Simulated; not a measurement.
# BaCa, PBE: a self-consistent calculation at fixed positions

Program: an electronic-structure code (development build), plane waves with its own PAW datasets. The cell is a crystal's, with a point defect. It was generated, and needn't be a real material.

## Input

Lengths are in Å, energies in eV and positions fractional. Keys for the starting density, mixing and convergence are left out.

```yaml
crystal:
  lattice:
    - [-4.961126, 0.088533, 4.555785]
    - [2.453339, -2.312499, 2.206402]
    - [2.467467, 2.429289, 2.309064]
  atoms:
    - { symbol: Ba, position: [0.999592, 0.985497, 0.984008] }
    - { symbol: Ca, position: [0.510469, 0.556885, 0.468756] }
kpoints:
  mp_grid: { grid: [3, 5, 5], shift: [0.5, 0.5, 0.0] }
magnetization:
  spin_polarized: false
scf:
  occupations: { method: fermi_dirac }
  lower_state_search: "off"
hamiltonian:
  pseudopotentials: { kind: paw }
  xc: pbe
basis:
  ecutwfc: 420
```

## Result

- Free energy: -7766.3229 eV per cell, -3883.1614 eV per atom (its zero depends on the PAW datasets)
- Energy extrapolated to zero smearing: -7766.2808 eV per cell
- Valence electrons: 20
- k-points at the start of the run: 38
- Spin: not polarised

Electrons near each atom are the smooth valence density's integral over a sphere (radii in Å: Ba 1.40, Ca 1.40). The spheres may overlap, only waves up to 11 Å⁻¹ are summed, and the values aren't ionic charges.

| Atom | Electrons |
|---|---|
| Ba 1 | 7.35 |
| Ca 2 | 8.29 |

Long-wave Fourier components of the smooth valence density, as its integral over the cell times exp(-iG·r), in electrons:

| h k l | d, Å | Re | Im |
|---|---|---|---|
| 1 0 0 | 6.709 | -0.79 | 0.59 |
| 0 0 1 | 3.928 | -1.58 | -0.80 |
| 0 1 0 | 3.794 | -1.35 | 2.69 |
| 1 0 -1 | 3.430 | 10.0 | -1.99 |
| 1 -1 0 | 3.409 | 9.92 | 1.36 |
| 2 0 0 | 3.354 | 9.97 | -0.77 |
| 1 0 1 | 3.350 | 9.97 | 1.19 |
| 0 1 1 | 3.325 | 9.79 | -0.20 |
| 1 1 0 | 3.205 | 9.09 | -2.03 |
| 1 -1 -1 | 3.087 | -2.08 | -1.22 |
| 1 1 1 | 2.882 | -2.07 | 1.82 |
| 2 -1 0 | 2.608 | -2.24 | -1.34 |
| 2 0 -1 | 2.586 | -2.12 | 1.33 |
| 2 0 1 | 2.517 | -2.42 | -0.07 |

This state isn't known to be the ground state.
